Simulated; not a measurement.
# Ag2O4Fe2, r2SCAN +U: a self-consistent calculation at fixed positions

Program: an electronic-structure code (development build), plane waves with its own PAW datasets. The cell matches entry 4331398 of the Crystallography Open Database, at 1.005 times its volume per atom.

## Input

Lengths are in Å, energies in eV and positions fractional. Keys for the starting density, mixing and convergence are left out.

```yaml
crystal:
  lattice:
    - [1.52200119, -0.87873521, 12.41333171]
    - [-1.52200119, 0.87872519, 6.20666586]
    - [1.52200119, 2.63618559, 0.0]
  atoms:
    - { symbol: Ag, position: [0.0, 0.0, 0.0] }
    - { symbol: Ag, position: [0.5, 0.0, 0.5] }
    - { symbol: O, position: [0.1112, 0.1112, 0.0] }
    - { symbol: O, position: [0.6112, 0.1112, 0.5] }
    - { symbol: O, position: [0.3888, 0.8888, 0.5] }
    - { symbol: O, position: [0.8888, 0.8888, 0.0] }
    - { symbol: Fe, position: [0.0, 0.5, 0.5] }
    - { symbol: Fe, position: [0.5, 0.5, 0.0] }
kpoints:
  mp_grid: { grid: [4, 7, 6], shift: [0.0, 0.0, 0.0] }
magnetization:
  spin_polarized: true
scf:
  occupations: { method: fermi_dirac }
hamiltonian:
  pseudopotentials: { kind: paw }
  xc: r2scan
  hubbard:
    projectors: all-electron-ortho-atomic
    sites: [{ species: Fe, l: d, u_eff: 5.58 }]
basis:
  ecutwfc: 500
```

## Result

- Free energy: -26448.9433 eV per cell, -3306.1179 eV per atom (its zero depends on the PAW datasets)
- Energy extrapolated to zero smearing: -26448.9433 eV per cell
- Valence electrons: 94
- k-points at the start of the run: 60
- Spin: collinear
- Total spin moment of the cell: about 10.0 μB

Electrons near each atom are the smooth valence density's integral over a sphere (radii in Å: Ag 1.40, O 0.95, Fe 1.40). The spheres may overlap, only waves up to 11 Å⁻¹ are summed, and the values aren't ionic charges. The spin moments are the program's own, from other spheres that don't overlap.

| Atom | Electrons | Spin moment, μB |
|---|---|---|
| Ag 1 | 18.15 | 0.02 |
| Ag 2 | 18.15 | 0.02 |
| O 3 | 5.77 | 0.25 |
| O 4 | 5.77 | 0.25 |
| O 5 | 5.77 | 0.25 |
| O 6 | 5.77 | 0.25 |
| Fe 7 | 15.61 | 4.10 |
| Fe 8 | 15.61 | 4.10 |

Long-wave Fourier components of the smooth valence density, as its integral over the cell times exp(-iG·r), in electrons:

| h k l | d, Å | Re | Im |
|---|---|---|---|
| 2 1 0 | 6.207 | -5.94 | 0.00 |
| 4 2 0 | 3.103 | 39.4 | 0.00 |
| 1 0 1 | 2.610 | 14.6 | 0.00 |
| 1 0 -1 | 2.610 | 14.6 | 0.00 |
| 0 1 0 | 2.610 | 14.6 | 0.00 |
| 1 1 1 | 2.537 | 44.7 | 0.00 |
| 1 1 -1 | 2.537 | 44.7 | 0.00 |
| 2 0 0 | 2.537 | 44.7 | 0.00 |
| 3 1 1 | 2.294 | 25.0 | 0.00 |
| 3 1 -1 | 2.294 | 25.0 | 0.00 |
| 2 2 0 | 2.294 | 25.0 | 0.00 |
| 3 2 1 | 2.152 | -11.8 | 0.00 |
| 3 2 -1 | 2.152 | -11.8 | 0.00 |
| 4 1 0 | 2.152 | -11.8 | 0.00 |

This state isn't known to be the ground state.
